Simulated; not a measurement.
# CoS4Mo2, PBE: a self-consistent calculation at fixed positions

Program: an electronic-structure code (development build), plane waves with its own PAW datasets. The cell matches entry 2106827 of the Crystallography Open Database, at 0.988 times its volume per atom.

## Input

Lengths are in Å, energies in eV and positions fractional. Keys for the starting density, mixing and convergence are left out.

```yaml
crystal:
  lattice:
    - [0.0, 3.26335, 0.0]
    - [3.679291, -1.631675, 5.140618]
    - [2.838946, 0.0, -5.140618]
  atoms:
    - { symbol: Co, position: [0.0, 0.0, 0.0] }
    - { symbol: S, position: [0.3622, 0.7244, 0.0228] }
    - { symbol: S, position: [0.6378, 0.2756, 0.9772] }
    - { symbol: S, position: [0.1045, 0.209, 0.4411] }
    - { symbol: S, position: [0.8955, 0.791, 0.5589] }
    - { symbol: Mo, position: [0.2569, 0.5138, 0.3095] }
    - { symbol: Mo, position: [0.7431, 0.4862, 0.6905] }
kpoints:
  mp_grid: { grid: [6, 3, 4], shift: [0.0, 0.0, 0.5] }
magnetization:
  spin_polarized: false
scf:
  occupations: { method: fermi_dirac }
  lower_state_search: "off"
hamiltonian:
  pseudopotentials: { kind: paw }
  xc: pbe
basis:
  ecutwfc: 420
```

## Result

- Free energy: -18650.6995 eV per cell, -2664.3856 eV per atom (its zero depends on the PAW datasets)
- Energy extrapolated to zero smearing: -18650.6282 eV per cell
- Valence electrons: 69
- k-points at the start of the run: 36
- Spin: not polarised

Electrons near each atom are the smooth valence density's integral over a sphere (radii in Å: Co 1.39, S 1.32, Mo 1.40). The spheres may overlap, only waves up to 11 Å⁻¹ are summed, and the values aren't ionic charges.

| Atom | Electrons |
|---|---|
| Co 1 | 16.76 |
| S 2 | 5.50 |
| S 3 | 5.50 |
| S 4 | 5.62 |
| S 5 | 5.62 |
| Mo 6 | 12.93 |
| Mo 7 | 12.93 |

Long-wave Fourier components of the smooth valence density, as its integral over the cell times exp(-iG·r), in electrons:

| h k l | d, Å | Re | Im |
|---|---|---|---|
| 0 1 0 | 5.706 | -6.79 | 0.00 |
| 0 0 1 | 5.301 | 7.45 | 0.00 |
| 0 1 -1 | 5.141 | 19.8 | 0.00 |
| 0 1 1 | 3.248 | 17.0 | 0.00 |
| 0 2 -1 | 3.139 | 10.1 | 0.00 |
| 1 0 0 | 3.138 | 13.0 | 0.00 |
| 1 -1 0 | 3.138 | 13.0 | 0.00 |
| 0 1 -2 | 2.934 | 19.7 | 0.00 |
| 0 2 0 | 2.853 | 18.0 | 0.00 |
| 1 0 -1 | 2.852 | 21.1 | 0.00 |
| 1 -1 1 | 2.852 | 21.1 | 0.00 |
| 0 0 2 | 2.650 | 9.00 | 0.00 |
| 0 2 -2 | 2.570 | -5.92 | 0.00 |
| 1 0 1 | 2.570 | -6.68 | 0.00 |

This state isn't known to be the ground state.
